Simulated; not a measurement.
# Cd2Nd2F12, r2SCAN: a self-consistent calculation at fixed positions

Program: an electronic-structure code (development build), plane waves with its own PAW datasets. The cell is a known structure type with other elements put in, then strained and with its atoms displaced. It was generated, and needn't be a real material.

## Input

Lengths are in Å, energies in eV and positions fractional. Keys for the starting density, mixing and convergence are left out.

```yaml
crystal:
  lattice:
    - [5.207253, 0.031517, -0.058387]
    - [0.031517, 5.187503, 0.011631]
    - [-0.086601, 0.017251, 7.621225]
  atoms:
    - { symbol: Cd, position: [0.016908, 0.010261, 0.492605] }
    - { symbol: Cd, position: [0.988539, 0.016305, 0.990997] }
    - { symbol: Nd, position: [0.485559, 0.488823, 0.752153] }
    - { symbol: Nd, position: [0.491479, 0.500101, 0.24074] }
    - { symbol: F, position: [0.217301, 0.270044, 0.322114] }
    - { symbol: F, position: [0.744095, 0.196442, 0.825316] }
    - { symbol: F, position: [0.792809, 0.729468, 0.305395] }
    - { symbol: F, position: [0.24175, 0.809156, 0.813781] }
    - { symbol: F, position: [0.798812, 0.754801, 0.668514] }
    - { symbol: F, position: [0.283909, 0.802257, 0.176414] }
    - { symbol: F, position: [0.197, 0.26669, 0.670944] }
    - { symbol: F, position: [0.724587, 0.194809, 0.172957] }
    - { symbol: F, position: [0.326128, 0.675498, 0.509642] }
    - { symbol: F, position: [0.308125, 0.368598, 0.99812] }
    - { symbol: F, position: [0.657946, 0.322102, 0.494853] }
    - { symbol: F, position: [0.711794, 0.664535, 0.000271] }
kpoints:
  mp_grid: { grid: [4, 4, 3], shift: [0.0, 0.5, 0.0] }
magnetization:
  spin_polarized: false
scf:
  occupations: { method: fermi_dirac }
  lower_state_search: standard
hamiltonian:
  pseudopotentials: { kind: paw }
  xc: r2scan
basis:
  ecutwfc: 500
```

## Result

- Free energy: -40953.9754 eV per cell, -2559.6235 eV per atom (its zero depends on the PAW datasets)
- Energy extrapolated to zero smearing: -40953.7021 eV per cell
- Valence electrons: 152
- k-points at the start of the run: 24
- Spin: not polarised

Electrons near each atom are the smooth valence density's integral over a sphere (radii in Å: Cd 1.40, Nd 1.40, F 0.96). The spheres may overlap, only waves up to 11 Å⁻¹ are summed, and the values aren't ionic charges.

| Atom | Electrons |
|---|---|
| Cd 1 | 18.52 |
| Cd 2 | 18.65 |
| Nd 3 | 11.79 |
| Nd 4 | 12.14 |
| F 5 | 6.80 |
| F 6 | 6.81 |
| F 7 | 6.75 |
| F 8 | 6.75 |
| F 9 | 6.72 |
| F 10 | 6.79 |
| F 11 | 6.81 |
| F 12 | 6.77 |
| F 13 | 6.76 |
| F 14 | 6.79 |
| F 15 | 6.75 |
| F 16 | 6.74 |

Long-wave Fourier components of the smooth valence density, as its integral over the cell times exp(-iG·r), in electrons:

| h k l | d, Å | Re | Im |
|---|---|---|---|
| 0 0 1 | 7.620 | 0.90 | 0.12 |
| 1 0 0 | 5.206 | 7.82 | -1.95 |
| 0 1 0 | 5.187 | 6.53 | -2.63 |
| 1 0 -1 | 4.345 | -3.25 | 1.40 |
| 0 1 1 | 4.297 | 2.40 | 1.58 |
| 0 1 -1 | 4.279 | 1.60 | -1.17 |
| 1 0 1 | 4.254 | -0.95 | 7.43 |
| 0 0 2 | 3.810 | 8.50 | 0.01 |
| 1 1 0 | 3.697 | 48.9 | 1.69 |
| 1 -1 0 | 3.652 | 49.5 | 2.97 |
| 1 1 -1 | 3.343 | 2.96 | 0.30 |
| 1 -1 -1 | 3.318 | -1.08 | 3.41 |
| 1 1 1 | 3.310 | 0.01 | 4.29 |
| 1 -1 1 | 3.269 | -2.15 | 3.40 |

This state isn't known to be the ground state.
